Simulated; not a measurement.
# Ru4Gd4Ge4, PBE: a self-consistent calculation at fixed positions

Program: an electronic-structure code (development build), plane waves with its own PAW datasets. The cell is a known structure type with other elements put in, then strained and with its atoms displaced. It was generated, and needn't be a real material.

## Input

Lengths are in Å, energies in eV and positions fractional. Keys for the starting density, mixing and convergence are left out.

```yaml
crystal:
  lattice:
    - [7.063751, 0.027466, 0.023639]
    - [0.017121, 4.415934, 0.013247]
    - [0.024721, 0.022224, 7.445705]
  atoms:
    - { symbol: Ru, position: [0.337258, 0.229518, 0.429332] }
    - { symbol: Ru, position: [0.166932, 0.725583, 0.946202] }
    - { symbol: Ru, position: [0.864078, 0.274056, 0.054863] }
    - { symbol: Ru, position: [0.66117, 0.790248, 0.561877] }
    - { symbol: Gd, position: [0.00274, 0.247778, 0.69338] }
    - { symbol: Gd, position: [0.484717, 0.758858, 0.191014] }
    - { symbol: Gd, position: [0.51023, 0.26405, 0.811163] }
    - { symbol: Gd, position: [0.997369, 0.73786, 0.309091] }
    - { symbol: Ge, position: [0.201028, 0.243793, 0.095256] }
    - { symbol: Ge, position: [0.271314, 0.742005, 0.612041] }
    - { symbol: Ge, position: [0.692355, 0.245483, 0.391298] }
    - { symbol: Ge, position: [0.810425, 0.775011, 0.900346] }
kpoints:
  mp_grid: { grid: [3, 4, 3], shift: [0.5, 0.5, 0.5] }
magnetization:
  spin_polarized: false
scf:
  occupations: { method: fermi_dirac }
  lower_state_search: "off"
hamiltonian:
  pseudopotentials: { kind: paw }
  xc: pbe
basis:
  ecutwfc: 420
```

## Result

- Free energy: -78002.7692 eV per cell, -6500.2308 eV per atom (its zero depends on the PAW datasets)
- Energy extrapolated to zero smearing: -78001.1827 eV per cell
- Valence electrons: 192
- k-points at the start of the run: 18
- Spin: not polarised

Electrons near each atom are the smooth valence density's integral over a sphere (radii in Å: Ru 1.40, Gd 1.40, Ge 1.40). The spheres may overlap, only waves up to 11 Å⁻¹ are summed, and the values aren't ionic charges.

| Atom | Electrons |
|---|---|
| Ru 1 | 15.16 |
| Ru 2 | 15.30 |
| Ru 3 | 15.27 |
| Ru 4 | 15.13 |
| Gd 5 | 15.96 |
| Gd 6 | 15.96 |
| Gd 7 | 15.91 |
| Gd 8 | 15.96 |
| Ge 9 | 13.39 |
| Ge 10 | 13.11 |
| Ge 11 | 13.20 |
| Ge 12 | 13.22 |

Long-wave Fourier components of the smooth valence density, as its integral over the cell times exp(-iG·r), in electrons:

| h k l | d, Å | Re | Im |
|---|---|---|---|
| 0 0 1 | 7.446 | 2.52 | -0.32 |
| 1 0 0 | 7.064 | 4.04 | -3.29 |
| 1 0 1 | 5.141 | 15.7 | 0.06 |
| 1 0 -1 | 5.107 | 19.4 | -3.77 |
| 0 1 0 | 4.416 | 1.68 | -0.43 |
| 0 1 1 | 3.808 | -2.01 | -0.38 |
| 0 1 -1 | 3.788 | -8.69 | -0.50 |
| 1 1 0 | 3.757 | -2.57 | 4.57 |
| 1 -1 0 | 3.731 | -5.37 | 1.98 |
| 0 0 2 | 3.723 | 7.89 | 1.39 |
| 2 0 0 | 3.532 | -4.02 | -0.97 |
| 1 1 1 | 3.366 | -0.30 | 0.39 |
| 1 1 -1 | 3.343 | 7.09 | -7.23 |
| 1 -1 -1 | 3.338 | 2.38 | 0.53 |

This state isn't known to be the ground state.
